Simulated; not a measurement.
# Sn8Ir2Li2, a composed functional: a self-consistent calculation at fixed positions

Program: an electronic-structure code (development build), plane waves with its own PAW datasets. The cell is a crystal's, with a point defect. It was generated, and needn't be a real material.

## Input

Lengths are in Å, energies in eV and positions fractional. Keys for the starting density, mixing and convergence are left out.

```yaml
crystal:
  lattice:
    - [-0.05627, 6.333917, -0.078418]
    - [6.631061, -0.05627, 0.005803]
    - [3.2824, 3.206319, -5.587442]
  atoms:
    - { symbol: Sn, position: [0.250503, 0.24177, 0.499171] }
    - { symbol: Ir, position: [0.750236, 0.75838, 0.494901] }
    - { symbol: Li, position: [0.998103, 0.998128, 0.9983] }
    - { symbol: Li, position: [0.493296, 0.499163, 0.003897] }
    - { symbol: Ir, position: [0.707624, 0.51493, 0.269196] }
    - { symbol: Sn, position: [0.529258, 0.022105, 0.262199] }
    - { symbol: Sn, position: [0.013121, 0.200784, 0.278392] }
    - { symbol: Sn, position: [0.202356, 0.711092, 0.274615] }
    - { symbol: Sn, position: [0.796089, 0.296874, 0.733209] }
    - { symbol: Sn, position: [0.97136, 0.798013, 0.733019] }
    - { symbol: Sn, position: [0.46873, 0.972657, 0.735309] }
    - { symbol: Sn, position: [0.287578, 0.472009, 0.735798] }
kpoints:
  mp_grid: { grid: [4, 3, 3], shift: [0.0, 0.5, 0.5] }
magnetization:
  spin_polarized: false
scf:
  occupations: { method: gaussian, width: 0.1315 }
  lower_state_search: "off"
hamiltonian:
  pseudopotentials: { kind: paw }
  xc: { exchange: r2scan, correlation: pbe }
basis:
  ecutwfc: 500
```

## Result

- Free energy: -72607.2620 eV per cell, -6050.6052 eV per atom (its zero depends on the PAW datasets)
- Energy extrapolated to zero smearing: -72607.2423 eV per cell
- Valence electrons: 152
- k-points at the start of the run: 19
- Spin: not polarised

Electrons near each atom are the smooth valence density's integral over a sphere (radii in Å: Sn 1.40, Ir 1.40, Li 1.40). The spheres may overlap, only waves up to 11 Å⁻¹ are summed, and the values aren't ionic charges.

| Atom | Electrons |
|---|---|
| Sn 1 | 12.70 |
| Ir 2 | 16.15 |
| Li 3 | 3.00 |
| Li 4 | 2.95 |
| Ir 5 | 15.82 |
| Sn 6 | 12.37 |
| Sn 7 | 12.38 |
| Sn 8 | 12.34 |
| Sn 9 | 12.35 |
| Sn 10 | 12.35 |
| Sn 11 | 12.35 |
| Sn 12 | 12.33 |

Long-wave Fourier components of the smooth valence density, as its integral over the cell times exp(-iG·r), in electrons:

| h k l | d, Å | Re | Im |
|---|---|---|---|
| 0 1 0 | 5.696 | -0.77 | 2.79 |
| 0 1 1 | 5.689 | -0.31 | -0.34 |
| 1 0 1 | 5.559 | 3.38 | -1.95 |
| 0 0 1 | 5.550 | -32.1 | -3.24 |
| 1 0 0 | 5.443 | 0.40 | 6.48 |
| 1 -1 0 | 4.619 | 3.94 | -2.62 |
| 1 1 1 | 4.540 | 1.06 | -1.11 |
| 1 -1 1 | 3.584 | -17.3 | -0.16 |
| 1 1 2 | 3.543 | -14.4 | 3.56 |
| 1 -1 -1 | 3.518 | -12.2 | 0.03 |
| 1 1 0 | 3.486 | -12.6 | -2.35 |
| 0 2 1 | 3.315 | -5.07 | -1.84 |
| 0 1 -1 | 3.233 | -0.94 | -3.57 |
| 1 0 2 | 3.229 | 0.01 | 0.80 |

This state isn't known to be the ground state.
